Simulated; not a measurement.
# S2F2Zr2, BLYP: a self-consistent calculation at fixed positions

Program: an electronic-structure code (development build), plane waves with its own PAW datasets. The cell is a known structure type with other elements put in, then strained and with its atoms displaced. It was generated, and needn't be a real material.

## Input

Lengths are in Å, energies in eV and positions fractional. Keys for the starting density, mixing and convergence are left out.

```yaml
crystal:
  lattice:
    - [3.65856, -0.011727, -0.062756]
    - [-0.011727, 3.653252, 0.062798]
    - [-0.111167, 0.111242, 6.125694]
  atoms:
    - { symbol: S, position: [0.261055, 0.234691, 0.731544] }
    - { symbol: S, position: [0.748777, 0.789133, 0.380356] }
    - { symbol: F, position: [0.726437, 0.262202, 0.006598] }
    - { symbol: F, position: [0.240897, 0.731501, 0.999213] }
    - { symbol: Zr, position: [0.266528, 0.244815, 0.257879] }
    - { symbol: Zr, position: [0.820045, 0.718307, 0.755813] }
kpoints:
  mp_grid: { grid: [5, 5, 3], shift: [0.0, 0.5, 0.0] }
magnetization:
  spin_polarized: false
scf:
  occupations: { method: fermi_dirac, width: 0.0187 }
  lower_state_search: "off"
hamiltonian:
  pseudopotentials: { kind: paw }
  xc: blyp
basis:
  ecutwfc: 420
```

## Result

- Free energy: -11832.7734 eV per cell, -1972.1289 eV per atom (its zero depends on the PAW datasets)
- Energy extrapolated to zero smearing: -11832.7709 eV per cell
- Valence electrons: 50
- k-points at the start of the run: 38
- Spin: not polarised

Electrons near each atom are the smooth valence density's integral over a sphere (radii in Å: S 1.32, F 0.96, Zr 1.40). The spheres may overlap, only waves up to 11 Å⁻¹ are summed, and the values aren't ionic charges.

| Atom | Electrons |
|---|---|
| S 1 | 5.72 |
| S 2 | 5.74 |
| F 3 | 6.78 |
| F 4 | 6.80 |
| Zr 5 | 9.98 |
| Zr 6 | 10.37 |

Long-wave Fourier components of the smooth valence density, as its integral over the cell times exp(-iG·r), in electrons:

| h k l | d, Å | Re | Im |
|---|---|---|---|
| 0 0 1 | 6.120 | 8.74 | 1.36 |
| 1 0 0 | 3.657 | 1.56 | -0.67 |
| 0 1 0 | 3.651 | -1.12 | -0.23 |
| 1 0 -1 | 3.189 | 6.38 | -4.65 |
| 0 1 1 | 3.185 | -9.52 | -2.94 |
| 1 0 1 | 3.092 | -6.88 | 1.88 |
| 0 1 -1 | 3.088 | 5.94 | 0.46 |
| 0 0 2 | 3.060 | -3.75 | 2.72 |
| 1 -1 0 | 2.591 | 2.75 | -4.23 |
| 1 1 0 | 2.577 | -3.58 | 3.15 |
| 1 -1 -1 | 2.430 | -13.6 | -1.06 |
| 1 0 -2 | 2.388 | -0.34 | 1.93 |
| 0 1 2 | 2.387 | -2.58 | 2.16 |
| 1 1 1 | 2.375 | 10.4 | 0.24 |

This state isn't known to be the ground state.
